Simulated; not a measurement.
# Mn2P2, r2SCAN: a self-consistent calculation at fixed positions

Program: an electronic-structure code (development build), plane waves with its own PAW datasets. The cell is a known structure type with other elements put in, at an estimated volume. It was generated, and needn't be a real material.

## Input

Lengths are in Å, energies in eV and positions fractional. Keys for the starting density, mixing and convergence are left out.

```yaml
crystal:
  lattice:
    - [1.783428, 3.088986, 0.0]
    - [-1.783428, 3.088986, 0.0]
    - [0.0, 0.0, 5.095507]
  atoms:
    - { symbol: Mn, position: [0.0, 0.0, 0.0] }
    - { symbol: Mn, position: [0.0, 0.0, 0.5] }
    - { symbol: P, position: [0.3333, 0.3334, 0.25] }
    - { symbol: P, position: [0.6666, 0.6667, 0.75] }
kpoints:
  mp_grid: { grid: [6, 6, 4], shift: [0.0, 0.0, 0.0] }
magnetization:
  spin_polarized: false
scf:
  occupations: { method: fermi_dirac }
  lower_state_search: "off"
hamiltonian:
  pseudopotentials: { kind: paw }
  xc: r2scan
basis:
  ecutwfc: 500
```

## Result

- Free energy: -9326.4680 eV per cell, -2331.6170 eV per atom (its zero depends on the PAW datasets)
- Energy extrapolated to zero smearing: -9326.3618 eV per cell
- Valence electrons: 40
- k-points at the start of the run: 39
- Spin: not polarised

Electrons near each atom are the smooth valence density's integral over a sphere (radii in Å: Mn 1.40, P 1.39). The spheres may overlap, only waves up to 11 Å⁻¹ are summed, and the values aren't ionic charges.

| Atom | Electrons |
|---|---|
| Mn 1 | 14.91 |
| Mn 2 | 14.91 |
| P 3 | 4.74 |
| P 4 | 4.74 |

Long-wave Fourier components of the smooth valence density, as the integral over the cell of the density times exp(-iG·r), in electrons:

| h k l | d, Å | Re | Im |
|---|---|---|---|
| 0 1 0 | 3.089 | 19.4 | 0.00 |
| 1 0 0 | 3.089 | 19.4 | 0.00 |
| 1 1 0 | 3.089 | 19.4 | 0.00 |
| 0 1 1 | 2.642 | -2.13 | 0.00 |
| 0 1 -1 | 2.642 | 2.13 | 0.00 |
| 1 0 1 | 2.642 | -2.13 | 0.00 |
| 1 0 -1 | 2.642 | 2.13 | 0.00 |
| 1 1 1 | 2.642 | 2.13 | 0.00 |
| 1 1 -1 | 2.642 | -2.13 | 0.00 |
| 0 0 2 | 2.548 | 16.3 | 0.00 |
| 0 1 2 | 1.966 | 14.9 | 0.00 |
| 0 1 -2 | 1.966 | 14.9 | 0.00 |
| 1 0 2 | 1.966 | 14.9 | 0.00 |
| 1 0 -2 | 1.966 | 14.9 | 0.00 |

This state isn't known to be the ground state. Spin polarisation was switched off, and a magnetic state may lie much lower.
